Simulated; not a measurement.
# Pd2Ag8, a composed functional: a self-consistent calculation at fixed positions

Program: an electronic-structure code (development build), plane waves with its own PAW datasets. The cell is a known structure type with other elements put in, at an estimated volume. It was generated, and needn't be a real material.

## Input

Lengths are in Å, energies in eV and positions fractional. Keys for the starting density, mixing and convergence are left out.

```yaml
crystal:
  lattice:
    - [0.0, 5.53586543, 3.4059529]
    - [0.0, -5.53586543, 3.4059529]
    - [5.71832748, 0.0, -3.4059529]
  atoms:
    - { symbol: Pd, position: [0.0, 0.0, 0.0] }
    - { symbol: Pd, position: [0.75, 0.25, 0.5] }
    - { symbol: Ag, position: [0.2787, 0.0055, 0.3182] }
    - { symbol: Ag, position: [0.6873, 0.9605, 0.6818] }
    - { symbol: Ag, position: [0.7105, 0.9373, 0.1818] }
    - { symbol: Ag, position: [0.7555, 0.5287, 0.8182] }
    - { symbol: Ag, position: [0.7701, 0.4919, 0.326] }
    - { symbol: Ag, position: [0.1659, 0.4441, 0.674] }
    - { symbol: Ag, position: [0.1941, 0.4159, 0.174] }
    - { symbol: Ag, position: [0.2419, 0.0201, 0.826] }
kpoints:
  mp_grid: { grid: [4, 4, 3], shift: [0.5, 0.5, 0.5] }
magnetization:
  spin_polarized: false
scf:
  occupations: { method: gaussian, width: 0.058 }
  lower_state_search: "off"
hamiltonian:
  pseudopotentials: { kind: paw }
  xc:
    exchange: { pbe: { weight: 1.0, kappa: 0.675, mu: 0.1411 } }
    correlation: lyp
basis:
  ecutwfc: 420
```

## Result

- Free energy: -73991.8737 eV per cell, -7399.1874 eV per atom (its zero depends on the PAW datasets)
- Energy extrapolated to zero smearing: -73991.8718 eV per cell
- Valence electrons: 188
- k-points at the start of the run: 16
- Spin: not polarised

Electrons near each atom are the smooth valence density's integral over a sphere (radii in Å: Pd 1.40, Ag 1.40). The spheres may overlap, only waves up to 11 Å⁻¹ are summed, and the values aren't ionic charges.

| Atom | Electrons |
|---|---|
| Pd 1 | 18.33 |
| Pd 2 | 18.33 |
| Ag 3 | 18.16 |
| Ag 4 | 18.16 |
| Ag 5 | 18.16 |
| Ag 6 | 18.16 |
| Ag 7 | 18.20 |
| Ag 8 | 18.20 |
| Ag 9 | 18.20 |
| Ag 10 | 18.20 |

Long-wave Fourier components of the smooth valence density, as its integral over the cell times exp(-iG·r), in electrons:

| h k l | d, Å | Re | Im |
|---|---|---|---|
| 0 1 0 | 5.174 | 17.1 | -19.5 |
| 0 1 -1 | 5.174 | 19.5 | 17.1 |
| 1 0 0 | 5.174 | 19.5 | 17.1 |
| 1 0 -1 | 5.174 | 17.1 | -19.5 |
| 1 -1 1 | 3.977 | 36.2 | 0.00 |
| 1 -1 -1 | 3.977 | 36.2 | 0.00 |
| 0 1 1 | 3.186 | 11.7 | 11.9 |
| 0 1 -2 | 3.186 | 11.9 | -11.7 |
| 1 0 1 | 3.186 | 11.9 | -11.7 |
| 1 0 -2 | 3.186 | 11.7 | 11.9 |
| 1 -2 0 | 3.122 | 10.5 | -10.9 |
| 1 -2 1 | 3.122 | 10.9 | 10.5 |
| 2 -1 0 | 3.122 | 10.9 | -10.5 |
| 2 -1 -1 | 3.122 | 10.5 | 10.9 |

This state isn't known to be the ground state.
